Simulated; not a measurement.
# Y3Ag3Zn3, r2SCAN: a self-consistent calculation at fixed positions

Program: an electronic-structure code (development build), plane waves with its own PAW datasets. The cell is a known structure type with other elements put in, then strained and with its atoms displaced. It was generated, and needn't be a real material.

## Input

Lengths are in Å, energies in eV and positions fractional. Keys for the starting density, mixing and convergence are left out.

```yaml
crystal:
  lattice:
    - [3.756053, 6.726007, -0.060965]
    - [-3.674651, 6.67901, 0.041915]
    - [-0.055569, -0.005941, 4.20457]
  atoms:
    - { symbol: "Y", position: [0.584037, 0.415175, 0.508145] }
    - { symbol: "Y", position: [0.412039, 0.004944, 0.499393] }
    - { symbol: "Y", position: [0.994481, 0.601949, 0.507732] }
    - { symbol: Ag, position: [0.331902, 0.333505, 0.003029] }
    - { symbol: Ag, position: [0.673291, 0.656369, 0.007347] }
    - { symbol: Ag, position: [0.990196, 0.015749, 0.493317] }
    - { symbol: Zn, position: [0.251568, 0.752207, 0.014223] }
    - { symbol: Zn, position: [0.74559, 0.996017, 0.000402] }
    - { symbol: Zn, position: [0.990685, 0.25935, 0.993237] }
kpoints:
  mp_grid: { grid: [3, 3, 4], shift: [0.0, 0.5, 0.5] }
magnetization:
  spin_polarized: false
scf:
  occupations: { method: cold, width: 0.0329 }
  lower_state_search: "off"
hamiltonian:
  pseudopotentials: { kind: paw }
  xc: r2scan
basis:
  ecutwfc: 500
```

## Result

- Free energy: -44370.3386 eV per cell, -4930.0376 eV per atom (its zero depends on the PAW datasets)
- Energy extrapolated to zero smearing: -44370.3386 eV per cell
- Valence electrons: 126
- k-points at the start of the run: 18
- Spin: not polarised

Electrons near each atom are the smooth valence density's integral over a sphere (radii in Å: Y 1.40, Ag 1.40, Zn 1.40). The spheres may overlap, only waves up to 11 Å⁻¹ are summed, and the values aren't ionic charges.

| Atom | Electrons |
|---|---|
| Y 1 | 8.71 |
| Y 2 | 8.68 |
| Y 3 | 8.68 |
| Ag 4 | 18.14 |
| Ag 5 | 18.17 |
| Ag 6 | 18.07 |
| Zn 7 | 11.08 |
| Zn 8 | 11.10 |
| Zn 9 | 11.12 |

Long-wave Fourier components of the smooth valence density, as its integral over the cell times exp(-iG·r), in electrons:

| h k l | d, Å | Re | Im |
|---|---|---|---|
| 1 1 0 | 6.702 | 4.40 | -0.48 |
| 1 0 0 | 6.532 | 4.84 | 2.11 |
| 0 1 0 | 6.464 | 3.46 | -1.47 |
| 0 0 1 | 4.203 | 23.5 | -1.44 |
| 2 1 0 | 3.850 | 26.6 | -6.83 |
| 1 2 0 | 3.808 | 24.5 | 6.31 |
| 1 -1 0 | 3.714 | 25.3 | 6.53 |
| 1 0 -1 | 3.576 | -13.7 | -0.47 |
| 1 1 -1 | 3.565 | -14.9 | 0.52 |
| 0 1 1 | 3.560 | -14.6 | 0.09 |
| 1 1 1 | 3.557 | -15.2 | -1.26 |
| 1 0 1 | 3.495 | -14.8 | 0.12 |
| 0 1 -1 | 3.488 | -17.3 | 1.45 |
| 2 2 0 | 3.351 | 1.41 | -3.21 |

This state isn't known to be the ground state.
